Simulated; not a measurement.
# Mn2Br6Cs2, PBE: a self-consistent calculation at fixed positions

Program: an electronic-structure code (development build), plane waves with its own PAW datasets. The cell is disordered. It was generated, and needn't be a real material.

## Input

Lengths are in Å, energies in eV and positions fractional. Keys for the starting density, mixing and convergence are left out.

```yaml
crystal:
  lattice:
    - [7.112669, 0.060902, 0.08116]
    - [0.394648, 7.373658, -0.520738]
    - [0.570547, -0.671507, 6.446538]
  atoms:
    - { symbol: Mn, position: [0.833165, 0.547985, 0.112737] }
    - { symbol: Mn, position: [0.599152, 0.918466, 0.23473] }
    - { symbol: Br, position: [0.512673, 0.353298, 0.984395] }
    - { symbol: Br, position: [0.270587, 0.846109, 0.467486] }
    - { symbol: Br, position: [0.503552, 0.683043, 0.868264] }
    - { symbol: Br, position: [0.808707, 0.230536, 0.302389] }
    - { symbol: Br, position: [0.009047, 0.887639, 0.187155] }
    - { symbol: Br, position: [0.28897, 0.081052, 0.842905] }
    - { symbol: Cs, position: [0.824438, 0.989139, 0.726133] }
    - { symbol: Cs, position: [0.242184, 0.372595, 0.469051] }
kpoints:
  mp_grid: { grid: [3, 3, 3], shift: [0.5, 0.0, 0.0] }
magnetization:
  spin_polarized: false
scf:
  occupations: { method: fermi_dirac }
  lower_state_search: "off"
hamiltonian:
  pseudopotentials: { kind: paw }
  xc: pbe
basis:
  ecutwfc: 420
```

## Result

- Free energy: -35835.6164 eV per cell, -3583.5616 eV per atom (its zero depends on the PAW datasets)
- Energy extrapolated to zero smearing: -35835.1779 eV per cell
- Valence electrons: 90
- k-points at the start of the run: 14
- Spin: not polarised

Electrons near each atom are the smooth valence density's integral over a sphere (radii in Å: Mn 1.40, Br 1.40, Cs 1.40). The spheres may overlap, only waves up to 11 Å⁻¹ are summed, and the values aren't ionic charges.

| Atom | Electrons |
|---|---|
| Mn 1 | 13.77 |
| Mn 2 | 13.81 |
| Br 3 | 6.05 |
| Br 4 | 6.06 |
| Br 5 | 6.01 |
| Br 6 | 6.07 |
| Br 7 | 6.04 |
| Br 8 | 6.05 |
| Cs 9 | 6.71 |
| Cs 10 | 6.69 |

Long-wave Fourier components of the smooth valence density, as the integral over the cell of the density times exp(-iG·r), in electrons:

| h k l | d, Å | Re | Im |
|---|---|---|---|
| 0 1 0 | 7.275 | 9.01 | 6.94 |
| 1 0 0 | 7.057 | -6.95 | 13.4 |
| 0 0 1 | 6.375 | 11.6 | -19.3 |
| 1 1 0 | 5.278 | -9.37 | -4.38 |
| 0 1 -1 | 5.274 | -14.5 | 3.41 |
| 1 0 1 | 5.013 | 11.7 | 12.1 |
| 1 -1 0 | 4.876 | -0.30 | 0.19 |
| 1 0 -1 | 4.491 | -18.8 | 16.7 |
| 0 1 1 | 4.426 | -2.57 | 4.15 |
| 1 -1 1 | 4.295 | 4.13 | -2.58 |
| 1 1 -1 | 4.158 | -3.85 | -18.1 |
| 1 1 1 | 3.979 | -7.03 | 4.60 |
| 0 2 0 | 3.637 | 13.0 | 11.9 |
| 1 -1 -1 | 3.556 | 3.63 | -24.8 |

This state isn't known to be the ground state. Spin polarisation was switched off, and a magnetic state may lie much lower.
